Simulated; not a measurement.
# Ba2PtWO6, r2SCAN: a self-consistent calculation at fixed positions

Program: an electronic-structure code (development build), plane waves with its own PAW datasets. The cell is a known structure type with other elements put in, at an estimated volume. It was generated, and needn't be a real material.

## Input

Lengths are in Å, energies in eV and positions fractional. Keys for the starting density, mixing and convergence are left out.

```yaml
crystal:
  lattice:
    - [0.0, 5.568939, 0.0]
    - [5.568939, 0.0, 0.0]
    - [2.784469, 2.784469, -4.321828]
  atoms:
    - { symbol: Ba, position: [0.75, 0.25, 0.5] }
    - { symbol: Ba, position: [0.25, 0.75, 0.5] }
    - { symbol: Pt, position: [0.0, 0.0, 0.0] }
    - { symbol: W, position: [0.5, 0.5, 0.0] }
    - { symbol: O, position: [0.238, 0.272, 0.0] }
    - { symbol: O, position: [0.272, 0.762, 0.0] }
    - { symbol: O, position: [0.762, 0.728, 0.0] }
    - { symbol: O, position: [0.728, 0.238, 0.0] }
    - { symbol: O, position: [0.28, 0.28, 0.44] }
    - { symbol: O, position: [0.72, 0.72, 0.56] }
kpoints:
  mp_grid: { grid: [4, 4, 4], shift: [0.0, 0.0, 0.0] }
magnetization:
  spin_polarized: false
scf:
  occupations: { method: fermi_dirac }
  lower_state_search: "off"
hamiltonian:
  pseudopotentials: { kind: paw }
  xc: r2scan
basis:
  ecutwfc: 500
```

## Result

- Free energy: -38281.6815 eV per cell, -3828.1681 eV per atom (its zero depends on the PAW datasets)
- Energy extrapolated to zero smearing: -38281.6657 eV per cell
- Valence electrons: 88
- k-points at the start of the run: 14
- Spin: not polarised

Electrons near each atom are the smooth valence density's integral over a sphere (radii in Å: Ba 1.40, Pt 1.40, W 1.40, O 0.95). The spheres may overlap, only waves up to 11 Å⁻¹ are summed, and the values aren't ionic charges.

| Atom | Electrons |
|---|---|
| Ba 1 | 7.40 |
| Ba 2 | 7.40 |
| Pt 3 | 17.32 |
| W 4 | 13.51 |
| O 5 | 5.80 |
| O 6 | 5.80 |
| O 7 | 5.80 |
| O 8 | 5.80 |
| O 9 | 5.78 |
| O 10 | 5.78 |

Long-wave Fourier components of the smooth valence density, as its integral over the cell times exp(-iG·r), in electrons:

| h k l | d, Å | Re | Im |
|---|---|---|---|
| 0 1 0 | 4.681 | 1.45 | 0.00 |
| 0 1 1 | 4.681 | 1.45 | 0.00 |
| 1 0 0 | 4.681 | 1.45 | 0.00 |
| 1 0 1 | 4.681 | 1.45 | 0.00 |
| 0 0 1 | 4.322 | 23.3 | 0.00 |
| 1 1 1 | 3.938 | 22.2 | 0.00 |
| 1 -1 0 | 3.938 | 22.2 | 0.00 |
| 1 1 0 | 2.911 | 15.3 | 0.00 |
| 1 1 2 | 2.911 | 15.3 | 0.00 |
| 1 -1 1 | 2.911 | 15.3 | 0.00 |
| 1 -1 -1 | 2.911 | 15.3 | 0.00 |
| 0 2 1 | 2.784 | 14.6 | 0.00 |
| 2 0 1 | 2.784 | 14.6 | 0.00 |
| 0 1 2 | 2.559 | 6.99 | 0.00 |

This state isn't known to be the ground state.
